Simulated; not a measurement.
# I2O4Sr2Bi2, a composed functional: a self-consistent calculation at fixed positions

Program: an electronic-structure code (development build), plane waves with its own PAW datasets. The cell is strained, with displaced atoms. It was generated, and needn't be a real material.

## Input

Lengths are in Å, energies in eV and positions fractional. Keys for the starting density, mixing and convergence are left out.

```yaml
crystal:
  lattice:
    - [6.017423, -0.002887, 0.067773]
    - [3.012038, -6.889616, 0.021511]
    - [-0.066204, -0.010491, -5.866713]
  atoms:
    - { symbol: I, position: [0.751797, 0.519932, 0.75921] }
    - { symbol: I, position: [0.248883, 0.485797, 0.225079] }
    - { symbol: O, position: [0.232229, 0.988419, 0.001736] }
    - { symbol: O, position: [0.757468, 0.002959, 0.49776] }
    - { symbol: O, position: [0.781086, 0.993717, 0.027541] }
    - { symbol: O, position: [0.242517, 0.013888, 0.516602] }
    - { symbol: Sr, position: [0.404617, 0.194879, 0.757157] }
    - { symbol: Sr, position: [0.610384, 0.817613, 0.260148] }
    - { symbol: Bi, position: [0.077519, 0.848742, 0.747021] }
    - { symbol: Bi, position: [0.913117, 0.151693, 0.256957] }
kpoints:
  mp_grid: { grid: [3, 3, 3], shift: [0.5, 0.0, 0.0] }
magnetization:
  spin_polarized: false
scf:
  occupations: { method: fermi_dirac }
  lower_state_search: "off"
hamiltonian:
  pseudopotentials: { kind: paw }
  xc: { exchange: pbe, correlation: pbe }
basis:
  ecutwfc: 420
```

## Result

- Free energy: -49185.0439 eV per cell, -4918.5044 eV per atom (its zero depends on the PAW datasets)
- Energy extrapolated to zero smearing: -49185.0439 eV per cell
- Valence electrons: 108
- k-points at the start of the run: 14
- Spin: not polarised

Electrons near each atom are the smooth valence density's integral over a sphere (radii in Å: I 1.40, O 0.95, Sr 1.40, Bi 1.40). The spheres may overlap, only waves up to 11 Å⁻¹ are summed, and the values aren't ionic charges.

| Atom | Electrons |
|---|---|
| I 1 | 15.12 |
| I 2 | 15.13 |
| O 3 | 5.60 |
| O 4 | 5.64 |
| O 5 | 5.65 |
| O 6 | 5.60 |
| Sr 7 | 8.03 |
| Sr 8 | 8.08 |
| Bi 9 | 12.65 |
| Bi 10 | 12.71 |

Long-wave Fourier components of the smooth valence density, as its integral over the cell times exp(-iG·r), in electrons:

| h k l | d, Å | Re | Im |
|---|---|---|---|
| 0 1 0 | 6.888 | 14.0 | 0.33 |
| 0 0 1 | 5.866 | 2.18 | -0.39 |
| 1 1 0 | 5.516 | 7.35 | 1.73 |
| 1 0 0 | 5.511 | 11.2 | 1.06 |
| 0 1 1 | 4.474 | -11.2 | -0.40 |
| 0 1 -1 | 4.458 | 4.57 | 1.69 |
| 1 0 -1 | 4.061 | 6.78 | -1.82 |
| 1 1 -1 | 4.057 | -10.5 | 1.98 |
| 1 1 1 | 3.980 | 12.2 | 1.21 |
| 1 0 1 | 3.973 | -5.46 | -2.10 |
| 1 2 0 | 3.652 | 11.8 | -0.20 |
| 1 -1 0 | 3.648 | 9.14 | -0.02 |
| 0 2 0 | 3.444 | 27.9 | -0.09 |
| 1 -1 -1 | 3.121 | -47.0 | -0.59 |

This state isn't known to be the ground state.
